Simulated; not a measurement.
# NGeCa3, a composed functional: a self-consistent calculation at fixed positions

Program: an electronic-structure code (development build), plane waves with its own PAW datasets. The cell is strained, with displaced atoms. It was generated, and needn't be a real material.

## Input

Lengths are in Å, energies in eV and positions fractional. Keys for the starting density, mixing and convergence are left out.

```yaml
crystal:
  lattice:
    - [4.779663, 0.089779, 0.022192]
    - [0.089779, 4.923325, -0.086196]
    - [0.022192, -0.086196, 4.811243]
  atoms:
    - { symbol: "N", position: [0.50007, 0.506629, 0.485926] }
    - { symbol: Ge, position: [0.027464, 0.992338, 0.993878] }
    - { symbol: Ca, position: [0.972423, 0.497246, 0.500522] }
    - { symbol: Ca, position: [0.500331, 0.990365, 0.486363] }
    - { symbol: Ca, position: [0.492645, 0.471247, 0.020133] }
kpoints:
  mp_grid: { grid: [4, 4, 4], shift: [0.5, 0.5, 0.0] }
magnetization:
  spin_polarized: false
scf:
  occupations: { method: fermi_dirac, width: 0.0405 }
  lower_state_search: "off"
hamiltonian:
  pseudopotentials: { kind: paw }
  xc: { exchange: r2scan, correlation: pbe }
basis:
  ecutwfc: 500
```

## Result

- Free energy: -10156.4210 eV per cell, -2031.2842 eV per atom (its zero depends on the PAW datasets)
- Energy extrapolated to zero smearing: -10156.4096 eV per cell
- Valence electrons: 49
- k-points at the start of the run: 32
- Spin: not polarised

Electrons near each atom are the smooth valence density's integral over a sphere (radii in Å: N 1.02, Ge 1.40, Ca 1.40). The spheres may overlap, only waves up to 11 Å⁻¹ are summed, and the values aren't ionic charges.

| Atom | Electrons |
|---|---|
| N 1 | 4.83 |
| Ge 2 | 12.78 |
| Ca 3 | 8.54 |
| Ca 4 | 8.48 |
| Ca 5 | 8.55 |

Long-wave Fourier components of the smooth valence density, as its integral over the cell times exp(-iG·r), in electrons:

| h k l | d, Å | Re | Im |
|---|---|---|---|
| 0 1 0 | 4.918 | -0.13 | -0.26 |
| 0 0 1 | 4.809 | -0.18 | -1.54 |
| 1 0 0 | 4.777 | -0.46 | -1.10 |
| 0 1 -1 | 3.501 | 8.62 | -2.05 |
| 1 1 0 | 3.492 | 8.22 | -1.63 |
| 1 0 1 | 3.406 | 8.21 | -1.08 |
| 0 1 1 | 3.379 | 8.23 | -0.05 |
| 1 0 -1 | 3.372 | 8.11 | -5.20 |
| 1 -1 0 | 3.365 | 7.96 | -3.48 |
| 1 1 -1 | 2.850 | 21.5 | 1.69 |
| 1 1 1 | 2.802 | 21.5 | 1.32 |
| 1 -1 1 | 2.799 | 21.4 | -2.54 |
| 1 -1 -1 | 2.717 | 20.8 | -2.15 |
| 0 2 0 | 2.459 | 24.9 | 2.93 |

This state isn't known to be the ground state.
